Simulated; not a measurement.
# Tl4Zr2Se6, PBE: a self-consistent calculation at fixed positions

Program: an electronic-structure code (development build), plane waves with its own PAW datasets. The cell is a known structure type with other elements put in, at an estimated volume. It was generated, and needn't be a real material.

## Input

Lengths are in Å, energies in eV and positions fractional. Keys for the starting density, mixing and convergence are left out.

```yaml
crystal:
  lattice:
    - [8.128932, 0.0, 0.0]
    - [0.0, 3.866426, 0.0]
    - [-1.37295, 0.0, 10.462436]
  atoms:
    - { symbol: Tl, position: [0.06374, 0.25, 0.66029] }
    - { symbol: Tl, position: [0.93626, 0.75, 0.33971] }
    - { symbol: Tl, position: [0.75009, 0.25, 0.00227] }
    - { symbol: Tl, position: [0.24991, 0.75, 0.99773] }
    - { symbol: Zr, position: [0.41111, 0.25, 0.33548] }
    - { symbol: Zr, position: [0.58889, 0.75, 0.66452] }
    - { symbol: Se, position: [0.1362, 0.25, 0.1927] }
    - { symbol: Se, position: [0.8638, 0.75, 0.8073] }
    - { symbol: Se, position: [0.4565, 0.25, 0.7868] }
    - { symbol: Se, position: [0.5435, 0.75, 0.2132] }
    - { symbol: Se, position: [0.6888, 0.25, 0.51506] }
    - { symbol: Se, position: [0.3112, 0.75, 0.48494] }
kpoints:
  mp_grid: { grid: [3, 5, 2], shift: [0.0, 0.0, 0.5] }
magnetization:
  spin_polarized: false
scf:
  occupations: { method: gaussian, width: 0.2315 }
  lower_state_search: "off"
hamiltonian:
  pseudopotentials: { kind: paw }
  xc: pbe
basis:
  ecutwfc: 420
```

## Result

- Free energy: -86969.2383 eV per cell, -7247.4365 eV per atom (its zero depends on the PAW datasets)
- Energy extrapolated to zero smearing: -86969.2369 eV per cell
- Valence electrons: 172
- k-points at the start of the run: 9
- Spin: not polarised

Electrons near each atom are the smooth valence density's integral over a sphere (radii in Å: Tl 1.40, Zr 1.40, Se 1.40). The spheres may overlap, only waves up to 11 Å⁻¹ are summed, and the values aren't ionic charges.

| Atom | Electrons |
|---|---|
| Tl 1 | 11.17 |
| Tl 2 | 11.17 |
| Tl 3 | 11.18 |
| Tl 4 | 11.18 |
| Zr 5 | 10.06 |
| Zr 6 | 10.06 |
| Se 7 | 15.10 |
| Se 8 | 15.10 |
| Se 9 | 15.13 |
| Se 10 | 15.13 |
| Se 11 | 15.18 |
| Se 12 | 15.18 |

Long-wave Fourier components of the smooth valence density, as its integral over the cell times exp(-iG·r), in electrons:

| h k l | d, Å | Re | Im |
|---|---|---|---|
| 0 0 1 | 10.462 | -12.8 | 0.00 |
| 1 0 0 | 8.060 | -17.1 | 0.00 |
| 1 0 -1 | 6.829 | 26.3 | 0.00 |
| 1 0 1 | 6.018 | -7.91 | 0.00 |
| 0 0 2 | 5.231 | -15.6 | 0.00 |
| 1 0 -2 | 4.675 | 3.09 | 0.00 |
| 1 0 2 | 4.148 | -4.48 | 0.00 |
| 2 0 0 | 4.030 | 1.14 | 0.00 |
| 2 0 -1 | 3.936 | 6.83 | 0.00 |
| 0 1 1 | 3.627 | 4.73 | 0.00 |
| 0 1 -1 | 3.627 | -4.73 | 0.00 |
| 2 0 1 | 3.607 | -17.1 | 0.00 |
| 0 0 3 | 3.487 | -13.8 | 0.00 |
| 1 1 0 | 3.486 | 0.18 | 0.00 |

This state isn't known to be the ground state.
